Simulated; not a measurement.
# Li4O8Ga4, r2SCAN: a self-consistent calculation at fixed positions

Program: an electronic-structure code (development build), plane waves with its own PAW datasets. The cell matches entry 1526802 of the Crystallography Open Database, at 1.041 times its volume per atom.

## Input

Lengths are in Å, energies in eV and positions fractional. Keys for the starting density, mixing and convergence are left out.

```yaml
crystal:
  lattice:
    - [5.467502, 0.0, 0.0]
    - [0.0, 6.452564, 0.0]
    - [0.0, 0.0, 5.072261]
  atoms:
    - { symbol: Li, position: [0.418, 0.128, 0.51] }
    - { symbol: Li, position: [0.582, 0.872, 0.01] }
    - { symbol: Li, position: [0.082, 0.628, 0.01] }
    - { symbol: Li, position: [0.918, 0.372, 0.51] }
    - { symbol: O, position: [0.0682, 0.1117, 0.3695] }
    - { symbol: O, position: [0.9318, 0.8883, 0.8695] }
    - { symbol: O, position: [0.4318, 0.6117, 0.8695] }
    - { symbol: O, position: [0.5682, 0.3883, 0.3695] }
    - { symbol: Ga, position: [0.08226, 0.12627, 0.0] }
    - { symbol: Ga, position: [0.91774, 0.87373, 0.5] }
    - { symbol: Ga, position: [0.41774, 0.62627, 0.5] }
    - { symbol: Ga, position: [0.58226, 0.37373, 0.0] }
    - { symbol: O, position: [0.4069, 0.1376, 0.8937] }
    - { symbol: O, position: [0.5931, 0.8624, 0.3937] }
    - { symbol: O, position: [0.0931, 0.6376, 0.3937] }
    - { symbol: O, position: [0.9069, 0.3624, 0.8937] }
kpoints:
  mp_grid: { grid: [4, 3, 4], shift: [0.5, 0.0, 0.0] }
magnetization:
  spin_polarized: false
scf:
  occupations: { method: gaussian, width: 0.05 }
  lower_state_search: "off"
hamiltonian:
  pseudopotentials: { kind: paw }
  xc: r2scan
basis:
  ecutwfc: 500
```

## Result

- Free energy: -20544.8035 eV per cell, -1284.0502 eV per atom (its zero depends on the PAW datasets)
- Energy extrapolated to zero smearing: -20544.8035 eV per cell
- Valence electrons: 112
- k-points at the start of the run: 12
- Spin: not polarised

Electrons near each atom are the smooth valence density's integral over a sphere (radii in Å: Li 1.40, O 0.95, Ga 1.40). The spheres may overlap, only waves up to 11 Å⁻¹ are summed, and the values aren't ionic charges.

| Atom | Electrons |
|---|---|
| Li 1 | 3.48 |
| Li 2 | 3.48 |
| Li 3 | 3.48 |
| Li 4 | 3.48 |
| O 5 | 5.77 |
| O 6 | 5.77 |
| O 7 | 5.77 |
| O 8 | 5.77 |
| Ga 9 | 13.18 |
| Ga 10 | 13.18 |
| Ga 11 | 13.18 |
| Ga 12 | 13.18 |
| O 13 | 5.77 |
| O 14 | 5.77 |
| O 15 | 5.77 |
| O 16 | 5.77 |

Long-wave Fourier components of the smooth valence density, as its integral over the cell times exp(-iG·r), in electrons:

| h k l | d, Å | Re | Im |
|---|---|---|---|
| 1 1 0 | 4.171 | 23.1 | 0.00 |
| 1 -1 0 | 4.171 | 23.1 | 0.00 |
| 0 1 1 | 3.988 | 0.36 | -26.0 |
| 0 1 -1 | 3.988 | -0.36 | -26.0 |
| 0 2 0 | 3.226 | -0.71 | 0.00 |
| 1 1 1 | 3.222 | -0.08 | -11.4 |
| 1 1 -1 | 3.222 | 0.08 | -11.4 |
| 1 -1 1 | 3.222 | -0.08 | -11.4 |
| 1 -1 -1 | 3.222 | 0.08 | -11.4 |
| 1 2 0 | 2.779 | -37.3 | 0.00 |
| 1 -2 0 | 2.779 | 37.3 | 0.00 |
| 2 0 0 | 2.734 | 39.2 | 0.00 |
| 0 0 2 | 2.536 | 42.2 | 30.9 |
| 2 1 0 | 2.517 | -12.2 | 0.00 |

This state isn't known to be the ground state.
